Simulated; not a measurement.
# Ba4Co4Sb4F4, PBE +U: a self-consistent calculation at fixed positions

Program: an electronic-structure code (development build), plane waves with its own PAW datasets. The cell is a known structure type with other elements put in, at an estimated volume. It was generated, and needn't be a real material.

## Input

Lengths are in Å, energies in eV and positions fractional. Keys for the starting density, mixing and convergence are left out.

```yaml
crystal:
  lattice:
    - [4.42432694, 0.0, 9.41058409]
    - [0.0, 4.42432694, 0.0]
    - [4.42432694, 0.0, -9.41058409]
  atoms:
    - { symbol: Ba, position: [0.304325, 0.25, 0.945675], spin: 0.0 }
    - { symbol: Ba, position: [0.804325, 0.25, 0.445675], spin: 0.0 }
    - { symbol: Ba, position: [0.195675, 0.75, 0.554325], spin: 0.0 }
    - { symbol: Ba, position: [0.695675, 0.75, 0.054325], spin: 0.0 }
    - { symbol: Co, position: [0.125, 0.75, 0.125], spin: 3.0 }
    - { symbol: Co, position: [0.625, 0.75, 0.625], spin: 3.0 }
    - { symbol: Co, position: [0.375, 0.25, 0.375], spin: 3.0 }
    - { symbol: Co, position: [0.875, 0.25, 0.875], spin: 3.0 }
    - { symbol: Sb, position: [0.03243, 0.25, 0.21757], spin: 0.0 }
    - { symbol: Sb, position: [0.53243, 0.25, 0.71757], spin: 0.0 }
    - { symbol: Sb, position: [0.46757, 0.75, 0.28243], spin: 0.0 }
    - { symbol: Sb, position: [0.96757, 0.75, 0.78243], spin: 0.0 }
    - { symbol: F, position: [0.375, 0.75, 0.875], spin: 0.0 }
    - { symbol: F, position: [0.875, 0.75, 0.375], spin: 0.0 }
    - { symbol: F, position: [0.125, 0.25, 0.625], spin: 0.0 }
    - { symbol: F, position: [0.625, 0.25, 0.125], spin: 0.0 }
kpoints:
  mp_grid: { grid: [3, 4, 3], shift: [0.5, 0.5, 0.5] }
magnetization:
  spin_polarized: true
scf:
  occupations: { method: fermi_dirac }
hamiltonian:
  pseudopotentials: { kind: paw }
  xc: pbe
  hubbard:
    projectors: all-electron-ortho-atomic
    sites: [{ species: Co, l: d, u_eff: 6.2 }, { species: F, l: p, u_eff: 0.0 }]
    v: [{ species: [Co, F], l: [d, p], v: 0.95, r_cut: 5.646 }]
basis:
  ecutwfc: 420
```

## Result

- Free energy: -73479.5006 eV per cell, -4592.4688 eV per atom (its zero depends on the PAW datasets)
- Energy extrapolated to zero smearing: -73479.3915 eV per cell
- Valence electrons: 196
- k-points at the start of the run: 18 (the crystal's symmetry wasn't imposed)
- Spin: collinear
- Total spin moment of the cell: about 8.1 μB

Electrons near each atom are the smooth valence density's integral over a sphere (radii in Å: Ba 1.40, Co 1.39, Sb 1.40, F 0.96). The spheres may overlap, only waves up to 11 Å⁻¹ are summed, and the values aren't ionic charges. The spin moments are the program's own, from other spheres that don't overlap.

| Atom | Electrons | Spin moment, μB |
|---|---|---|
| Ba 1 | 7.41 | 0.00 |
| Ba 2 | 7.41 | 0.00 |
| Ba 3 | 7.41 | 0.00 |
| Ba 4 | 7.41 | 0.00 |
| Co 5 | 16.16 | 1.98 |
| Co 6 | 16.16 | 1.98 |
| Co 7 | 16.16 | 1.98 |
| Co 8 | 16.16 | 1.98 |
| Sb 9 | 13.13 | -0.03 |
| Sb 10 | 13.13 | -0.03 |
| Sb 11 | 13.13 | -0.03 |
| Sb 12 | 13.13 | -0.03 |
| F 13 | 6.73 | 0.00 |
| F 14 | 6.73 | 0.00 |
| F 15 | 6.73 | 0.00 |
| F 16 | 6.73 | 0.00 |

Long-wave Fourier components of the smooth valence density, as its integral over the cell times exp(-iG·r), in electrons:

| h k l | d, Å | Re | Im |
|---|---|---|---|
| 1 0 -1 | 9.411 | 38.5 | 0.00 |
| 2 0 -2 | 4.705 | 47.5 | 0.00 |
| 0 0 2 | 4.004 | -23.8 | 0.00 |
| 1 1 -1 | 4.004 | 23.9 | 0.00 |
| 1 -1 -1 | 4.004 | -23.9 | 0.00 |
| 2 0 0 | 4.004 | 23.8 | 0.00 |
| 1 0 -3 | 3.223 | -42.5 | 0.00 |
| 2 1 -2 | 3.223 | 42.5 | 0.00 |
| 2 -1 -2 | 3.223 | -42.5 | 0.00 |
| 3 0 -1 | 3.223 | 42.5 | 0.00 |
| 3 0 -3 | 3.137 | 7.61 | 0.00 |
| 1 1 1 | 3.128 | 22.3 | 0.00 |
| 1 -1 1 | 3.128 | -22.3 | 0.00 |
| 0 1 2 | 2.969 | 22.7 | 0.00 |

This state isn't known to be the ground state.
